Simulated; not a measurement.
# ZrIr, a composed functional: a self-consistent calculation at fixed positions

Program: an electronic-structure code (development build), plane waves with its own PAW datasets. The cell matches entry 1523583 of the Crystallography Open Database, at 1.025 times its volume per atom.

## Input

Lengths are in Å, energies in eV and positions fractional. Keys for the starting density, mixing and convergence are left out.

```yaml
crystal:
  lattice:
    - [3.345857, 0.0, 0.0]
    - [0.0, 3.345857, 0.0]
    - [0.0, 0.0, 3.345857]
  atoms:
    - { symbol: Zr, position: [0.5, 0.5, 0.5] }
    - { symbol: Ir, position: [0.0, 0.0, 0.0] }
kpoints:
  mp_grid: { grid: [4, 4, 4], shift: [0, 0, 0] }
magnetization:
  spin_polarized: false
scf:
  occupations: { method: fermi_dirac }
hamiltonian:
  pseudopotentials: { kind: paw }
  xc:
    exchange: pbe
    correlation: pbe
    exx: [{ coeff: 0.394, omega: 0.965 }, { coeff: 0.079 }]
basis:
  ecutwfc: 420
```

## Result

The hybrid ran on the mesh above. Its free energy and density were then corrected to a 5×5×5 mesh, by adding the change that a PBE run showed between the two meshes.

- Free energy: -16125.9970 eV per cell, -8062.9985 eV per atom (its zero depends on the PAW datasets)
- Valence electrons: 29
- k-points at the start of the run: 10
- Spin: not polarised

Electrons near each atom are the smooth valence density's integral over a sphere (radii in Å: Zr 1.40, Ir 1.40). The spheres may overlap, only waves up to 11 Å⁻¹ are summed, and the values aren't ionic charges.

| Atom | Electrons |
|---|---|
| Zr 1 | 9.99 |
| Ir 2 | 15.99 |

Long-wave Fourier components of the smooth valence density, as its integral over the cell times exp(-iG·r), in electrons:

| h k l | d, Å | Re | Im |
|---|---|---|---|
| 0 0 1 | 3.346 | 4.43 | 0.00 |
| 0 1 0 | 3.346 | 4.43 | 0.00 |
| 1 0 0 | 3.346 | 4.43 | 0.00 |
| 0 1 1 | 2.366 | 11.7 | 0.00 |
| 0 1 -1 | 2.366 | 11.7 | 0.00 |
| 1 0 1 | 2.366 | 11.7 | 0.00 |
| 1 0 -1 | 2.366 | 11.7 | 0.00 |
| 1 1 0 | 2.366 | 11.7 | 0.00 |
| 1 -1 0 | 2.366 | 11.7 | 0.00 |
| 1 1 1 | 1.932 | 2.29 | 0.00 |
| 1 1 -1 | 1.932 | 2.29 | 0.00 |
| 1 -1 1 | 1.932 | 2.29 | 0.00 |
| 1 -1 -1 | 1.932 | 2.29 | 0.00 |
| 0 0 2 | 1.673 | 5.87 | 0.00 |

This state isn't known to be the ground state.
